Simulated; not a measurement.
# Rh4Sr2B4, a composed functional: a self-consistent calculation at fixed positions

Program: an electronic-structure code (development build), plane waves with its own PAW datasets. The cell is strained, with displaced atoms. It was generated, and needn't be a real material.

## Input

Lengths are in Å, energies in eV and positions fractional. Keys for the starting density, mixing and convergence are left out.

```yaml
crystal:
  lattice:
    - [0.004995, 4.740304, 3.005431]
    - [-0.006059, -4.742412, 3.00874]
    - [5.348606, 0.00733, -3.008033]
  atoms:
    - { symbol: Rh, position: [0.383707, 0.35286, 0.723219] }
    - { symbol: Rh, position: [0.633515, 0.64856, 0.262124] }
    - { symbol: Rh, position: [0.369997, 0.848297, 0.772105] }
    - { symbol: Rh, position: [0.103585, 0.629048, 0.243317] }
    - { symbol: Sr, position: [0.032489, 0.029678, 0.019209] }
    - { symbol: Sr, position: [0.755695, 0.253971, 0.504171] }
    - { symbol: B, position: [0.332945, 0.66229, 0.996738] }
    - { symbol: B, position: [0.674738, 0.340398, 0.987042] }
    - { symbol: B, position: [0.406292, 0.571793, 0.499865] }
    - { symbol: B, position: [0.081058, 0.920688, 0.482865] }
kpoints:
  mp_grid: { grid: [4, 4, 4], shift: [0.0, 0.5, 0.5] }
magnetization:
  spin_polarized: false
scf:
  occupations: { method: fermi_dirac, width: 0.0622 }
  lower_state_search: "off"
hamiltonian:
  pseudopotentials: { kind: paw }
  xc: { exchange: { rpw86: 0.23, slater: 0.77 }, correlation: pbesol }
basis:
  ecutwfc: 420
```

## Result

- Free energy: -32650.5947 eV per cell, -3265.0595 eV per atom (its zero depends on the PAW datasets)
- Energy extrapolated to zero smearing: -32650.5805 eV per cell
- Valence electrons: 100
- k-points at the start of the run: 32
- Spin: not polarised

Electrons near each atom are the smooth valence density's integral over a sphere (radii in Å: Rh 1.40, Sr 1.40, B 1.15). The spheres may overlap, only waves up to 11 Å⁻¹ are summed, and the values aren't ionic charges.

| Atom | Electrons |
|---|---|
| Rh 1 | 16.74 |
| Rh 2 | 16.64 |
| Rh 3 | 16.65 |
| Rh 4 | 16.73 |
| Sr 5 | 8.11 |
| Sr 6 | 8.12 |
| B 7 | 3.06 |
| B 8 | 2.95 |
| B 9 | 2.95 |
| B 10 | 3.10 |

Long-wave Fourier components of the smooth valence density, as its integral over the cell times exp(-iG·r), in electrons:

| h k l | d, Å | Re | Im |
|---|---|---|---|
| 0 0 1 | 5.348 | -0.98 | -1.02 |
| 1 -1 0 | 4.741 | 0.10 | -1.69 |
| 0 1 -1 | 4.592 | -13.6 | -9.60 |
| 1 0 0 | 4.588 | -13.0 | -14.1 |
| 0 1 0 | 4.586 | -13.8 | 15.2 |
| 1 0 -1 | 4.585 | -14.5 | 15.4 |
| 1 -1 1 | 3.552 | 2.26 | -0.94 |
| 1 -1 -1 | 3.544 | 2.63 | 1.56 |
| 1 1 -1 | 3.007 | 0.35 | -7.86 |
| 0 1 -2 | 2.921 | 22.4 | -22.7 |
| 1 0 1 | 2.919 | 19.5 | -21.5 |
| 1 0 -2 | 2.917 | 17.9 | 16.8 |
| 0 1 1 | 2.916 | 21.0 | 17.2 |
| 1 -2 1 | 2.709 | -10.6 | -1.77 |

This state isn't known to be the ground state.
